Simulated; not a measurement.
# Cr, PBE: a self-consistent calculation at fixed positions

Program: an electronic-structure code (development build), plane waves with its own PAW datasets. The system is an isolated atom, molecule or cluster in a periodic box.

## Input

Lengths are in Å, energies in eV and positions fractional. Keys for the starting density, mixing and convergence are left out.

```yaml
crystal:
  lattice:
    - [7.545885, 0.0, 0.0]
    - [0.0, 7.967117, 0.0]
    - [0.0, 0.0, 7.735518]
  atoms:
    - { symbol: Cr, position: [0.5, 0.5, 0.5], spin: 6.0 }
kpoints:
  mp_grid: { grid: [1, 1, 1], shift: [0.0, 0.0, 0.0] }
magnetization:
  spin_polarized: true
scf:
  occupations: { method: gaussian, width: 0.0119 }
hamiltonian:
  pseudopotentials: { kind: paw }
  xc: pbe
basis:
  ecutwfc: 420
```

## Result

- Free energy: -3373.7031 eV per cell, -3373.7031 eV per atom (its zero depends on the PAW datasets)
- Energy extrapolated to zero smearing: -3373.7031 eV per cell
- Valence electrons: 14
- k-points at the start of the run: 1
- Spin: collinear
- Total spin moment of the cell: about 6.0 μB

Electrons near each atom are the smooth valence density's integral over a sphere (radii in Å: Cr 1.40). The spheres may overlap, only waves up to 11 Å⁻¹ are summed, and the values aren't ionic charges. The spin moments are the program's own, from other spheres that don't overlap.

| Atom | Electrons | Spin moment, μB |
|---|---|---|
| Cr 1 | 12.77 | 5.95 |

Long-wave Fourier components of the smooth valence density, as its integral over the cell times exp(-iG·r), in electrons:

| h k l | d, Å | Re | Im |
|---|---|---|---|
| 0 1 0 | 7.967 | -13.0 | 0.00 |
| 0 0 1 | 7.736 | -13.0 | 0.00 |
| 1 0 0 | 7.546 | -12.9 | 0.00 |
| 0 1 1 | 5.550 | 12.2 | 0.00 |
| 0 1 -1 | 5.550 | 12.2 | 0.00 |
| 1 1 0 | 5.479 | 12.1 | 0.00 |
| 1 -1 0 | 5.479 | 12.1 | 0.00 |
| 1 0 1 | 5.402 | 12.1 | 0.00 |
| 1 0 -1 | 5.402 | 12.1 | 0.00 |
| 1 1 1 | 4.471 | -11.4 | 0.00 |
| 1 1 -1 | 4.471 | -11.4 | 0.00 |
| 1 -1 1 | 4.471 | -11.4 | 0.00 |
| 1 -1 -1 | 4.471 | -11.4 | 0.00 |
| 0 2 0 | 3.984 | 11.0 | 0.00 |

This state isn't known to be the ground state.
